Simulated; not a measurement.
# Ga4S4, r2SCAN with spin-orbit coupling: a self-consistent calculation at fixed positions

Program: an electronic-structure code (development build), plane waves with its own PAW datasets. The cell is a known structure type with other elements put in, then strained and with its atoms displaced. It was generated, and needn't be a real material.

## Input

Lengths are in Å, energies in eV and positions fractional. Keys for the starting density, mixing and convergence are left out.

```yaml
crystal:
  lattice:
    - [1.825241, 3.205658, 0.038347]
    - [-1.887806, 3.24178, 0.058873]
    - [-0.087297, 0.238722, 15.922646]
  atoms:
    - { symbol: Ga, position: [0.003044, 0.007621, 0.073892] }
    - { symbol: Ga, position: [0.015987, 0.984596, 0.923989] }
    - { symbol: S, position: [0.33313, 0.346863, 0.647861] }
    - { symbol: S, position: [0.324526, 0.347408, 0.347932] }
    - { symbol: S, position: [0.666039, 0.655838, 0.152462] }
    - { symbol: S, position: [0.654141, 0.678153, 0.85109] }
    - { symbol: Ga, position: [0.680199, 0.663055, 0.574631] }
    - { symbol: Ga, position: [0.666674, 0.667211, 0.429982] }
kpoints:
  mp_grid: { grid: [6, 6, 2], shift: [0.5, 0.5, 0.0] }
magnetization:
  noncollinear: true
  spin_orbit: true
scf:
  occupations: { method: gaussian, width: 0.0273 }
hamiltonian:
  pseudopotentials: { kind: paw_fr }
  xc: r2scan
basis:
  ecutwfc: 500
```

## Result

- Free energy: -18778.3910 eV per cell, -2347.2989 eV per atom (its zero depends on the PAW datasets)
- Energy extrapolated to zero smearing: -18778.3910 eV per cell
- Valence electrons: 76
- k-points at the start of the run: 36
- Spin: spinor wavefunctions, with every site's spin moment under 0.01 μB

Electrons near each atom are the smooth valence density's integral over a sphere (radii in Å: Ga 1.40, S 1.32). The spheres may overlap, only waves up to 11 Å⁻¹ are summed, and the values aren't ionic charges.

| Atom | Electrons |
|---|---|
| Ga 1 | 11.98 |
| Ga 2 | 12.06 |
| S 3 | 5.28 |
| S 4 | 5.21 |
| S 5 | 5.23 |
| S 6 | 5.28 |
| Ga 7 | 12.10 |
| Ga 8 | 12.00 |

Long-wave Fourier components of the smooth valence density, as the integral over the cell of the density times exp(-iG·r), in electrons:

| h k l | d, Å | Re | Im |
|---|---|---|---|
| 0 0 1 | 15.917 | -0.23 | 0.30 |
| 0 0 2 | 7.958 | 22.4 | -0.24 |
| 0 0 3 | 5.306 | -1.12 | 0.88 |
| 0 0 4 | 3.979 | -23.2 | 0.06 |
| 0 1 0 | 3.244 | 2.81 | 17.0 |
| 1 1 0 | 3.222 | 3.42 | -16.6 |
| 0 1 1 | 3.194 | 24.6 | -8.05 |
| 1 0 0 | 3.190 | 4.09 | 15.3 |
| 0 0 5 | 3.183 | -1.02 | -1.24 |
| 1 1 1 | 3.177 | 25.2 | 7.32 |
| 0 1 -1 | 3.163 | 26.3 | -8.47 |
| 1 1 -1 | 3.140 | 25.7 | 7.78 |
| 1 0 1 | 3.132 | 24.1 | -9.89 |
| 1 0 -1 | 3.125 | 24.0 | -9.97 |

This state isn't known to be the ground state.
